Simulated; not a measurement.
# Ni2As4, r2SCAN: a self-consistent calculation at fixed positions

Program: an electronic-structure code (development build), plane waves with its own PAW datasets. The cell is a known structure type with other elements put in, then strained and with its atoms displaced. It was generated, and needn't be a real material.

## Input

Lengths are in Å, energies in eV and positions fractional. Keys for the starting density, mixing and convergence are left out.

```yaml
crystal:
  lattice:
    - [5.048073, 0.016922, -0.010588]
    - [0.019579, 5.900091, -0.022629]
    - [-0.006057, -0.011189, 2.887922]
  atoms:
    - { symbol: Ni, position: [0.010949, 0.038847, 0.027026], spin: 2.0 }
    - { symbol: Ni, position: [0.514001, 0.474572, 0.460726], spin: 2.0 }
    - { symbol: As, position: [0.176212, 0.371124, 0.968965] }
    - { symbol: As, position: [0.813137, 0.603853, 0.986029] }
    - { symbol: As, position: [0.69121, 0.115758, 0.489112] }
    - { symbol: As, position: [0.353553, 0.932157, 0.543016] }
kpoints:
  mp_grid: { grid: [4, 3, 6], shift: [0.0, 0.0, 0.5] }
magnetization:
  spin_polarized: true
scf:
  occupations: { method: fermi_dirac }
hamiltonian:
  pseudopotentials: { kind: paw }
  xc: r2scan
basis:
  ecutwfc: 500
```

## Result

- Free energy: -31146.9461 eV per cell, -5191.1577 eV per atom (its zero depends on the PAW datasets)
- Energy extrapolated to zero smearing: -31146.8877 eV per cell
- Valence electrons: 96
- k-points at the start of the run: 36
- Spin: collinear, with every site's spin moment under 0.01 μB

Electrons near each atom are the smooth valence density's integral over a sphere (radii in Å: Ni 1.38, As 1.40). The spheres may overlap, only waves up to 11 Å⁻¹ are summed, and the values aren't ionic charges.

| Atom | Electrons |
|---|---|
| Ni 1 | 18.52 |
| Ni 2 | 18.35 |
| As 3 | 14.63 |
| As 4 | 14.45 |
| As 5 | 14.98 |
| As 6 | 14.64 |

Long-wave Fourier components of the smooth valence density, as the integral over the cell of the density times exp(-iG·r), in electrons:

| h k l | d, Å | Re | Im |
|---|---|---|---|
| 0 1 0 | 5.900 | 2.00 | -11.5 |
| 1 0 0 | 5.048 | -1.67 | 2.42 |
| 1 1 0 | 3.848 | 9.87 | -6.37 |
| 1 -1 0 | 3.823 | 15.9 | -1.56 |
| 0 2 0 | 2.950 | 34.5 | -4.15 |
| 0 0 1 | 2.888 | 0.36 | -0.85 |
| 0 1 -1 | 2.602 | -2.25 | -0.50 |
| 0 1 1 | 2.586 | -5.51 | 1.25 |
| 1 2 0 | 2.554 | 24.8 | -10.9 |
| 1 -2 0 | 2.540 | -32.7 | 9.18 |
| 2 0 0 | 2.524 | 4.03 | -2.10 |
| 1 0 -1 | 2.511 | 36.4 | -3.77 |
| 1 0 1 | 2.502 | 43.1 | -2.21 |
| 2 1 0 | 2.326 | -14.8 | 2.01 |

This state isn't known to be the ground state.
